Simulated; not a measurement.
# Ru2MnSn, r2SCAN: a self-consistent calculation at fixed positions

Program: an electronic-structure code (development build), plane waves with its own PAW datasets. The cell is a known structure type with other elements put in, at an estimated volume. It was generated, and needn't be a real material.

## Input

Lengths are in Å, energies in eV and positions fractional. Keys for the starting density, mixing and convergence are left out.

```yaml
crystal:
  lattice:
    - [0.0, 3.10568, 3.10568]
    - [3.10568, 0.0, 3.10568]
    - [3.10568, 3.10568, 0.0]
  atoms:
    - { symbol: Ru, position: [0.25, 0.25, 0.25] }
    - { symbol: Ru, position: [0.75, 0.75, 0.75] }
    - { symbol: Mn, position: [0.0, 0.0, 0.0] }
    - { symbol: Sn, position: [0.5, 0.5, 0.5] }
kpoints:
  mp_grid: { grid: [5, 5, 5], shift: [0.0, 0.0, 0.0] }
magnetization:
  spin_polarized: false
scf:
  occupations: { method: fermi_dirac }
  lower_state_search: "off"
hamiltonian:
  pseudopotentials: { kind: paw }
  xc: r2scan
basis:
  ecutwfc: 500
```

## Result

- Free energy: -21722.7574 eV per cell, -5430.6893 eV per atom (its zero depends on the PAW datasets)
- Energy extrapolated to zero smearing: -21722.6563 eV per cell
- Valence electrons: 61
- k-points at the start of the run: 10
- Spin: not polarised

Electrons near each atom are the smooth valence density's integral over a sphere (radii in Å: Ru 1.40, Mn 1.40, Sn 1.40). The spheres may overlap, only waves up to 11 Å⁻¹ are summed, and the values aren't ionic charges.

| Atom | Electrons |
|---|---|
| Ru 1 | 15.23 |
| Ru 2 | 15.23 |
| Mn 3 | 14.56 |
| Sn 4 | 12.63 |

Long-wave Fourier components of the smooth valence density, as its integral over the cell times exp(-iG·r), in electrons:

| h k l | d, Å | Re | Im |
|---|---|---|---|
| 0 0 1 | 3.586 | 2.12 | 0.00 |
| 0 1 0 | 3.586 | 2.12 | 0.00 |
| 1 0 0 | 3.586 | 2.12 | 0.00 |
| 1 1 1 | 3.586 | 2.12 | 0.00 |
| 0 1 1 | 3.106 | -0.92 | 0.00 |
| 1 0 1 | 3.106 | -0.92 | 0.00 |
| 1 1 0 | 3.106 | -0.92 | 0.00 |
| 0 1 -1 | 2.196 | 27.4 | 0.00 |
| 1 0 -1 | 2.196 | 27.4 | 0.00 |
| 1 1 2 | 2.196 | 27.4 | 0.00 |
| 1 2 1 | 2.196 | 27.4 | 0.00 |
| 1 -1 0 | 2.196 | 27.4 | 0.00 |
| 2 1 1 | 2.196 | 27.4 | 0.00 |
| 0 1 2 | 1.873 | 2.18 | 0.00 |

This state isn't known to be the ground state.
